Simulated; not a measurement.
# KYbSe2, PBEsol +U with spin-orbit coupling: a self-consistent calculation at fixed positions

Program: an electronic-structure code (development build), plane waves with its own PAW datasets. The cell is strained, with displaced atoms. It was generated, and needn't be a real material.

## Input

Lengths are in Å, energies in eV and positions fractional. Keys for the starting density, mixing and convergence are left out.

```yaml
crystal:
  lattice:
    - [2.218147, 3.519009, -0.035772]
    - [-2.076436, 3.437192, -0.024172]
    - [-2.145022, 1.054764, 7.663645]
  atoms:
    - { symbol: K, position: [0.488809, 0.029565, 0.494876] }
    - { symbol: Yb, position: [0.991995, 0.994983, 0.010599], spin: 1, spin_axis: [-0.31603, -0.82978, -0.45998] }
    - { symbol: Se, position: [0.272162, 0.448909, 0.799625] }
    - { symbol: Se, position: [0.749177, 0.516244, 0.210102] }
kpoints:
  mp_grid: { grid: [5, 5, 3], shift: [0.0, 0.5, 0.0] }
magnetization:
  noncollinear: true
  spin_orbit: true
scf:
  occupations: { method: gaussian, width: 0.1585 }
hamiltonian:
  pseudopotentials: { kind: paw_fr }
  xc: pbesol
  hubbard:
    projectors: all-electron-ortho-atomic
    sites: [{ species: Yb, l: f, u_eff: 4.69 }]
basis:
  ecutwfc: 420
```

## Result

- Free energy: -26062.4035 eV per cell, -6515.6009 eV per atom (its zero depends on the PAW datasets)
- Energy extrapolated to zero smearing: -26062.3867 eV per cell
- Valence electrons: 65
- k-points at the start of the run: 75
- Spin: spinor wavefunctions
- Total spin moment of the cell: about (0.0, 0.0, 0.0) μB

Electrons near each atom are the smooth valence density's integral over a sphere (radii in Å: K 1.40, Yb 1.40, Se 1.40). The spheres may overlap, only waves up to 11 Å⁻¹ are summed, and the values aren't ionic charges. The spin moments are the program's own, under a smooth weight round each atom that overlaps its neighbours', so an atom can show some of a neighbour's spin and they needn't add up to the total.

| Atom | Electrons | Spin moment (x, y, z), μB |
|---|---|---|
| K 1 | 7.84 | 0.00, 0.00, 0.00 |
| Yb 2 | 21.86 | -0.01, -0.01, -0.02 |
| Se 3 | 15.04 | 0.00, 0.00, 0.01 |
| Se 4 | 15.10 | 0.00, 0.00, 0.01 |

Eigenvalues of the Hubbard occupation matrices (spin and orbital together):

- Yb 2 4f: 0.23 1.00 1.00 1.00 1.00 1.00 1.00 1.00 1.00 1.00 1.00 1.00 1.00 1.00

Long-wave Fourier components of the smooth valence density, as the integral over the cell of the density times exp(-iG·r), in electrons:

| h k l | d, Å | Re | Im |
|---|---|---|---|
| 0 0 1 | 7.667 | 22.5 | -1.97 |
| 0 0 2 | 3.833 | 3.06 | -0.76 |
| 1 0 0 | 3.663 | 10.4 | 0.63 |
| 1 0 -1 | 3.551 | -0.22 | 3.17 |
| 0 1 1 | 3.544 | 10.4 | 0.14 |
| 1 1 0 | 3.445 | 8.51 | 1.94 |
| 0 1 0 | 3.431 | -0.02 | -3.04 |
| 1 1 1 | 3.312 | -0.35 | -0.47 |
| 1 0 1 | 3.103 | 42.6 | -1.79 |
| 0 1 2 | 3.039 | 42.0 | -1.28 |
| 1 1 -1 | 2.997 | 40.9 | 3.11 |
| 1 0 -2 | 2.911 | 0.71 | 2.95 |
| 0 1 -1 | 2.836 | 1.14 | 1.17 |
| 1 1 2 | 2.751 | 2.33 | -0.39 |

This state isn't known to be the ground state.
